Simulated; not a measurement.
# Ba2Mn2N2F2, r2SCAN: a self-consistent calculation at fixed positions

Program: an electronic-structure code (development build), plane waves with its own PAW datasets. The cell is a known structure type with other elements put in, at an estimated volume. It was generated, and needn't be a real material.

## Input

Lengths are in Å, energies in eV and positions fractional. Keys for the starting density, mixing and convergence are left out.

```yaml
crystal:
  lattice:
    - [3.972598, 0.0, 0.0]
    - [0.0, 3.972598, 0.0]
    - [0.0, 0.0, 9.034012]
  atoms:
    - { symbol: Ba, position: [0.25, 0.25, 0.33343] }
    - { symbol: Ba, position: [0.75, 0.75, 0.66657] }
    - { symbol: Mn, position: [0.25, 0.75, 0.0] }
    - { symbol: Mn, position: [0.75, 0.25, 0.0] }
    - { symbol: "N", position: [0.75, 0.75, 0.1444] }
    - { symbol: "N", position: [0.25, 0.25, 0.8556] }
    - { symbol: F, position: [0.25, 0.75, 0.5] }
    - { symbol: F, position: [0.75, 0.25, 0.5] }
kpoints:
  mp_grid: { grid: [5, 5, 2], shift: [0.0, 0.0, 0.0] }
magnetization:
  spin_polarized: false
scf:
  occupations: { method: fermi_dirac }
  lower_state_search: "off"
hamiltonian:
  pseudopotentials: { kind: paw }
  xc: r2scan
basis:
  ecutwfc: 500
```

## Result

- Free energy: -22128.0220 eV per cell, -2766.0027 eV per atom (its zero depends on the PAW datasets)
- Energy extrapolated to zero smearing: -22127.9192 eV per cell
- Valence electrons: 74
- k-points at the start of the run: 12
- Spin: not polarised

Electrons near each atom are the smooth valence density's integral over a sphere (radii in Å: Ba 1.40, Mn 1.40, N 1.02, F 0.96). The spheres may overlap, only waves up to 11 Å⁻¹ are summed, and the values aren't ionic charges.

| Atom | Electrons |
|---|---|
| Ba 1 | 7.42 |
| Ba 2 | 7.42 |
| Mn 3 | 14.11 |
| Mn 4 | 14.11 |
| N 5 | 4.49 |
| N 6 | 4.49 |
| F 7 | 6.79 |
| F 8 | 6.79 |

Long-wave Fourier components of the smooth valence density, as its integral over the cell times exp(-iG·r), in electrons:

| h k l | d, Å | Re | Im |
|---|---|---|---|
| 0 0 1 | 9.034 | 12.3 | 0.00 |
| 0 0 2 | 4.517 | 29.7 | 0.00 |
| 0 1 1 | 3.636 | -1.86 | 0.00 |
| 0 1 -1 | 3.636 | 1.86 | 0.00 |
| 1 0 1 | 3.636 | -1.86 | 0.00 |
| 1 0 -1 | 3.636 | 1.86 | 0.00 |
| 0 0 3 | 3.011 | 10.2 | 0.00 |
| 0 1 2 | 2.983 | 12.5 | 0.00 |
| 0 1 -2 | 2.983 | -12.5 | 0.00 |
| 1 0 2 | 2.983 | 12.5 | 0.00 |
| 1 0 -2 | 2.983 | -12.5 | 0.00 |
| 1 1 0 | 2.809 | 18.1 | 0.00 |
| 1 -1 0 | 2.809 | -18.1 | 0.00 |
| 1 1 1 | 2.682 | 7.92 | 0.00 |

This state isn't known to be the ground state.
